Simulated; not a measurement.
# MnC2, PBE: a self-consistent calculation at fixed positions

Program: an electronic-structure code (development build), plane waves with its own PAW datasets. The cell is a known structure type with other elements put in, then strained and with its atoms displaced. It was generated, and needn't be a real material.

## Input

Lengths are in Å, energies in eV and positions fractional. Keys for the starting density, mixing and convergence are left out.

```yaml
crystal:
  lattice:
    - [2.659464, 0.054445, 0.030532]
    - [-1.282581, 2.290426, -0.028659]
    - [0.049475, -0.025058, 4.339328]
  atoms:
    - { symbol: Mn, position: [0.021076, 0.007889, 0.992684] }
    - { symbol: C, position: [0.345651, 0.665529, 0.25718] }
    - { symbol: C, position: [0.673309, 0.334949, 0.74787] }
kpoints:
  mp_grid: { grid: [8, 8, 4], shift: [0.0, 0.5, 0.5] }
magnetization:
  spin_polarized: false
scf:
  occupations: { method: fermi_dirac }
  lower_state_search: "off"
hamiltonian:
  pseudopotentials: { kind: paw }
  xc: pbe
basis:
  ecutwfc: 420
```

## Result

- Free energy: -4395.2714 eV per cell, -1465.0905 eV per atom (its zero depends on the PAW datasets)
- Energy extrapolated to zero smearing: -4395.2476 eV per cell
- Valence electrons: 23
- k-points at the start of the run: 128
- Spin: not polarised

Electrons near each atom are the smooth valence density's integral over a sphere (radii in Å: Mn 1.40, C 1.06). The spheres may overlap, only waves up to 11 Å⁻¹ are summed, and the values aren't ionic charges.

| Atom | Electrons |
|---|---|
| Mn 1 | 16.55 |
| C 2 | 3.65 |
| C 3 | 3.77 |

Long-wave Fourier components of the smooth valence density, as its integral over the cell times exp(-iG·r), in electrons:

| h k l | d, Å | Re | Im |
|---|---|---|---|
| 0 0 1 | 4.338 | 12.1 | 0.58 |
| 1 0 0 | 2.347 | 7.00 | -1.05 |
| 0 1 0 | 2.316 | 7.02 | -0.44 |
| 1 -1 0 | 2.265 | 6.98 | -0.63 |
| 0 0 2 | 2.169 | 5.21 | 0.84 |
| 1 0 1 | 2.077 | 5.58 | -0.52 |
| 0 1 -1 | 2.054 | 5.52 | -0.76 |
| 1 0 -1 | 2.052 | 9.56 | -1.43 |
| 0 1 1 | 2.033 | 9.57 | -0.08 |
| 1 -1 1 | 2.030 | 9.58 | -0.45 |
| 1 -1 -1 | 1.987 | 5.33 | -0.86 |
| 1 0 2 | 1.604 | 6.20 | -0.30 |
| 0 1 -2 | 1.593 | 6.08 | -0.76 |
| 1 -1 2 | 1.587 | 6.19 | 0.01 |

This state isn't known to be the ground state.
